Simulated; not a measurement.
# Nb2N2, PBE +U: a self-consistent calculation at fixed positions

Program: an electronic-structure code (development build), plane waves with its own PAW datasets. The cell is a known structure type with other elements put in, at an estimated volume. It was generated, and needn't be a real material.

## Input

Lengths are in Å, energies in eV and positions fractional. Keys for the starting density, mixing and convergence are left out.

```yaml
crystal:
  lattice:
    - [4.57355637, 2.28677818, 2.28677818]
    - [2.28677818, 4.57355637, 2.28677818]
    - [2.28677818, 2.28677818, 4.57355637]
  atoms:
    - { symbol: Nb, position: [0.0, 0.0, 0.0], spin: 1.0 }
    - { symbol: Nb, position: [0.5, 0.5, 0.5], spin: 1.0 }
    - { symbol: "N", position: [0.25, 0.25, 0.25] }
    - { symbol: "N", position: [0.75, 0.75, 0.75] }
kpoints:
  mp_grid: { grid: [6, 6, 6], shift: [0.0, 0.0, 0.0] }
magnetization:
  spin_polarized: true
scf:
  occupations: { method: gaussian, width: 0.0528 }
hamiltonian:
  pseudopotentials: { kind: paw }
  xc: pbe
  hubbard:
    sites: [{ species: Nb, l: d, u_eff: 2.93 }]
    projectors: all-electron-ortho-atomic
basis:
  ecutwfc: 420
```

## Result

- Free energy: -9869.2435 eV per cell, -2467.3109 eV per atom (its zero depends on the PAW datasets)
- Energy extrapolated to zero smearing: -9869.2424 eV per cell
- Valence electrons: 36
- k-points at the start of the run: 112 (the crystal's symmetry wasn't imposed)
- Spin: collinear
- Total spin moment of the cell: about 0.0 μB

Electrons near each atom are the smooth valence density's integral over a sphere (radii in Å: Nb 1.40, N 1.02). The spheres may overlap, only waves up to 11 Å⁻¹ are summed, and the values aren't ionic charges. The spin moments are the program's own, from other spheres that don't overlap.

| Atom | Electrons | Spin moment, μB |
|---|---|---|
| Nb 1 | 11.38 | -0.64 |
| Nb 2 | 11.38 | 0.64 |
| N 3 | 4.94 | 0.00 |
| N 4 | 4.94 | 0.00 |

Long-wave Fourier components of the smooth valence density, as its integral over the cell times exp(-iG·r), in electrons:

| h k l | d, Å | Re | Im |
|---|---|---|---|
| 0 1 1 | 2.640 | 5.46 | 0.00 |
| 1 0 1 | 2.640 | 5.46 | 0.00 |
| 1 1 0 | 2.640 | 5.46 | 0.00 |
| 2 2 2 | 2.640 | 5.48 | 0.00 |
| 1 1 2 | 2.287 | 14.5 | 0.00 |
| 1 2 1 | 2.287 | 14.5 | 0.00 |
| 2 1 1 | 2.287 | 14.5 | 0.00 |
| 0 1 -1 | 1.617 | 7.08 | 0.00 |
| 1 0 -1 | 1.617 | 7.08 | 0.00 |
| 1 -1 0 | 1.617 | 7.08 | 0.00 |
| 2 3 3 | 1.617 | 7.11 | 0.00 |
| 3 2 3 | 1.617 | 7.11 | 0.00 |
| 3 3 2 | 1.617 | 7.11 | 0.00 |
| 0 0 2 | 1.379 | 1.08 | 0.00 |

This state isn't known to be the ground state.
